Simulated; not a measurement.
# CeRuGa3, PBE: a self-consistent calculation at fixed positions

Program: an electronic-structure code (development build), plane waves with its own PAW datasets. The cell is a known structure type with other elements put in, then strained and with its atoms displaced. It was generated, and needn't be a real material.

## Input

Lengths are in Å, energies in eV and positions fractional. Keys for the starting density, mixing and convergence are left out.

```yaml
crystal:
  lattice:
    - [0.043357, 4.208268, -0.056653]
    - [4.273051, 0.043357, -0.009052]
    - [2.169482, 2.196399, -5.285953]
  atoms:
    - { symbol: Ce, position: [0.16635, 0.166435, 0.70086] }
    - { symbol: Ru, position: [0.524333, 0.516518, 0.963979] }
    - { symbol: Ga, position: [0.893057, 0.401833, 0.191028] }
    - { symbol: Ga, position: [0.373948, 0.890865, 0.212198] }
    - { symbol: Ga, position: [0.737621, 0.740669, 0.509266] }
kpoints:
  mp_grid: { grid: [5, 5, 4], shift: [0.5, 0.5, 0.0] }
magnetization:
  spin_polarized: false
scf:
  occupations: { method: fermi_dirac, width: 0.0245 }
  lower_state_search: "off"
hamiltonian:
  pseudopotentials: { kind: paw }
  xc: pbe
basis:
  ecutwfc: 420
```

## Result

- Free energy: -23805.3397 eV per cell, -4761.0679 eV per atom (its zero depends on the PAW datasets)
- Energy extrapolated to zero smearing: -23805.3280 eV per cell
- Valence electrons: 67
- k-points at the start of the run: 51
- Spin: not polarised

Electrons near each atom are the smooth valence density's integral over a sphere (radii in Å: Ce 1.40, Ru 1.40, Ga 1.40). The spheres may overlap, only waves up to 11 Å⁻¹ are summed, and the values aren't ionic charges.

| Atom | Electrons |
|---|---|
| Ce 1 | 9.29 |
| Ru 2 | 15.39 |
| Ga 3 | 12.32 |
| Ga 4 | 12.26 |
| Ga 5 | 12.38 |

Long-wave Fourier components of the smooth valence density, as its integral over the cell times exp(-iG·r), in electrons:

| h k l | d, Å | Re | Im |
|---|---|---|---|
| 0 0 1 | 5.252 | 6.00 | -9.75 |
| 0 1 1 | 3.963 | -7.77 | -7.45 |
| 0 1 0 | 3.952 | -9.62 | 6.39 |
| 1 0 1 | 3.942 | -7.17 | -6.19 |
| 1 0 0 | 3.869 | -8.42 | 5.49 |
| 1 1 1 | 3.028 | 5.16 | -2.69 |
| 1 -1 0 | 2.967 | 4.98 | -1.76 |
| 1 0 2 | 2.727 | -10.3 | 7.31 |
| 0 1 2 | 2.713 | -12.8 | 7.67 |
| 0 1 -1 | 2.703 | -12.5 | -7.09 |
| 1 0 -1 | 2.656 | -8.35 | -5.11 |
| 1 1 2 | 2.649 | -7.37 | 20.4 |
| 0 0 2 | 2.626 | -0.57 | -8.84 |
| 1 -1 1 | 2.602 | -7.47 | 20.5 |

This state isn't known to be the ground state.
